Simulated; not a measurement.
# Sm4Pb2Pd4, PBE +U: a self-consistent calculation at fixed positions

Program: an electronic-structure code (development build), plane waves with its own PAW datasets. The cell is a known structure type with other elements put in, at an estimated volume. It was generated, and needn't be a real material.

## Input

Lengths are in Å, energies in eV and positions fractional. Keys for the starting density, mixing and convergence are left out.

```yaml
crystal:
  lattice:
    - [7.87822605, 0.0, 0.0]
    - [0.0, 7.87822605, 0.0]
    - [0.0, 0.0, 3.71744071]
  atoms:
    - { symbol: Sm, position: [0.1726, 0.6726, 0.5], spin: 5.0 }
    - { symbol: Sm, position: [0.3274, 0.1726, 0.5], spin: 5.0 }
    - { symbol: Sm, position: [0.8274, 0.3274, 0.5], spin: 5.0 }
    - { symbol: Sm, position: [0.6726, 0.8274, 0.5], spin: 5.0 }
    - { symbol: Pb, position: [0.0, 0.0, 0.0] }
    - { symbol: Pb, position: [0.5, 0.5, 0.0] }
    - { symbol: Pd, position: [0.3741, 0.8741, 0.0], spin: 1.0 }
    - { symbol: Pd, position: [0.1259, 0.3741, 0.0], spin: 1.0 }
    - { symbol: Pd, position: [0.6259, 0.1259, 0.0], spin: 1.0 }
    - { symbol: Pd, position: [0.8741, 0.6259, 0.0], spin: 1.0 }
kpoints:
  mp_grid: { grid: [3, 3, 5], shift: [0.5, 0.5, 0.5] }
magnetization:
  spin_polarized: true
scf:
  occupations: { method: fermi_dirac }
hamiltonian:
  pseudopotentials: { kind: paw }
  xc: pbe
  hubbard:
    projectors: all-electron-ortho-atomic
    sites: [{ species: Sm, l: f, u_eff: 2.67 }]
basis:
  ecutwfc: 420
```

## Result

- Free energy: -84687.1130 eV per cell, -8468.7113 eV per atom (its zero depends on the PAW datasets)
- Energy extrapolated to zero smearing: -84686.9288 eV per cell
- Valence electrons: 164
- k-points at the start of the run: 23 (the crystal's symmetry wasn't imposed)
- Spin: collinear
- Total spin moment of the cell: about 23.2 μB

Electrons near each atom are the smooth valence density's integral over a sphere (radii in Å: Sm 1.40, Pb 1.40, Pd 1.40). The spheres may overlap, only waves up to 11 Å⁻¹ are summed, and the values aren't ionic charges. The spin moments are the program's own, from other spheres that don't overlap.

| Atom | Electrons | Spin moment, μB |
|---|---|---|
| Sm 1 | 13.82 | 5.56 |
| Sm 2 | 13.82 | 5.56 |
| Sm 3 | 13.82 | 5.56 |
| Sm 4 | 13.82 | 5.56 |
| Pb 5 | 12.09 | -0.01 |
| Pb 6 | 12.09 | -0.01 |
| Pd 7 | 17.36 | -0.02 |
| Pd 8 | 17.37 | -0.02 |
| Pd 9 | 17.36 | -0.02 |
| Pd 10 | 17.37 | -0.02 |

Long-wave Fourier components of the smooth valence density, as its integral over the cell times exp(-iG·r), in electrons:

| h k l | d, Å | Re | Im |
|---|---|---|---|
| 1 1 0 | 5.571 | -19.7 | 0.00 |
| 1 -1 0 | 5.571 | -19.7 | 0.00 |
| 0 2 0 | 3.939 | -6.09 | 0.00 |
| 2 0 0 | 3.939 | -6.09 | 0.00 |
| 0 0 1 | 3.717 | 30.5 | 0.00 |
| 1 2 0 | 3.523 | 7.85 | 0.00 |
| 1 -2 0 | 3.523 | -7.85 | 0.00 |
| 2 1 0 | 3.523 | -7.85 | 0.00 |
| 2 -1 0 | 3.523 | 7.85 | 0.00 |
| 1 1 1 | 3.092 | -0.34 | 0.00 |
| 1 1 -1 | 3.092 | -0.33 | 0.00 |
| 1 -1 1 | 3.092 | -0.34 | 0.00 |
| 1 -1 -1 | 3.092 | -0.33 | 0.00 |
| 2 2 0 | 2.785 | 24.1 | 0.00 |

This state isn't known to be the ground state. An open f shell has many self-consistent states, and a run often ends in a higher one.
